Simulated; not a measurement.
# Lu2N8Cr2, r2SCAN: a self-consistent calculation at fixed positions

Program: an electronic-structure code (development build), plane waves with its own PAW datasets. The cell is a known structure type with other elements put in, at an estimated volume. It was generated, and needn't be a real material.

## Input

Lengths are in Å, energies in eV and positions fractional. Keys for the starting density, mixing and convergence are left out.

```yaml
crystal:
  lattice:
    - [-3.594635, 3.594635, 3.170261]
    - [3.594635, -3.594635, 3.170261]
    - [3.594635, 3.594635, -3.170261]
  atoms:
    - { symbol: Lu, position: [0.0, 0.0, 0.0] }
    - { symbol: Lu, position: [0.75, 0.25, 0.5] }
    - { symbol: "N", position: [0.511, 0.331, 0.18] }
    - { symbol: "N", position: [0.081, 0.401, 0.32] }
    - { symbol: "N", position: [0.151, 0.331, 0.82] }
    - { symbol: "N", position: [0.081, 0.761, 0.68] }
    - { symbol: "N", position: [0.239, 0.919, 0.32] }
    - { symbol: "N", position: [0.669, 0.489, 0.82] }
    - { symbol: "N", position: [0.599, 0.919, 0.68] }
    - { symbol: "N", position: [0.669, 0.849, 0.18] }
    - { symbol: Cr, position: [0.5, 0.5, 0.0] }
    - { symbol: Cr, position: [0.25, 0.75, 0.5] }
kpoints:
  mp_grid: { grid: [4, 4, 4], shift: [0.5, 0.5, 0.5] }
magnetization:
  spin_polarized: false
scf:
  occupations: { method: gaussian, width: 0.2357 }
  lower_state_search: "off"
hamiltonian:
  pseudopotentials: { kind: paw }
  xc: r2scan
basis:
  ecutwfc: 500
```

## Result

- Free energy: -39330.6476 eV per cell, -3277.5540 eV per atom (its zero depends on the PAW datasets)
- Energy extrapolated to zero smearing: -39330.5373 eV per cell
- Valence electrons: 118
- k-points at the start of the run: 11
- Spin: not polarised

Electrons near each atom are the smooth valence density's integral over a sphere (radii in Å: Lu 1.40, N 1.02, Cr 1.40). The spheres may overlap, only waves up to 11 Å⁻¹ are summed, and the values aren't ionic charges.

| Atom | Electrons |
|---|---|
| Lu 1 | 22.92 |
| Lu 2 | 22.92 |
| N 3 | 4.83 |
| N 4 | 4.83 |
| N 5 | 4.83 |
| N 6 | 4.83 |
| N 7 | 4.83 |
| N 8 | 4.83 |
| N 9 | 4.83 |
| N 10 | 4.83 |
| Cr 11 | 16.30 |
| Cr 12 | 16.30 |

Long-wave Fourier components of the smooth valence density, as its integral over the cell times exp(-iG·r), in electrons:

| h k l | d, Å | Re | Im |
|---|---|---|---|
| 0 1 0 | 4.755 | 7.67 | -7.67 |
| 0 1 -1 | 4.755 | 7.67 | 7.67 |
| 1 0 0 | 4.755 | 7.67 | 7.67 |
| 1 0 -1 | 4.755 | 7.67 | -7.67 |
| 1 -1 1 | 3.595 | 63.6 | 0.00 |
| 1 -1 -1 | 3.595 | 63.6 | 0.00 |
| 0 1 1 | 2.868 | 2.37 | 2.37 |
| 0 1 -2 | 2.868 | 2.37 | -2.37 |
| 1 0 1 | 2.868 | 2.37 | -2.37 |
| 1 0 -2 | 2.868 | 2.37 | 2.37 |
| 1 -2 0 | 2.868 | 2.37 | -2.37 |
| 1 -2 1 | 2.868 | 2.37 | 2.37 |
| 2 -1 0 | 2.868 | 2.37 | -2.37 |
| 2 -1 -1 | 2.868 | 2.37 | 2.37 |

This state isn't known to be the ground state.
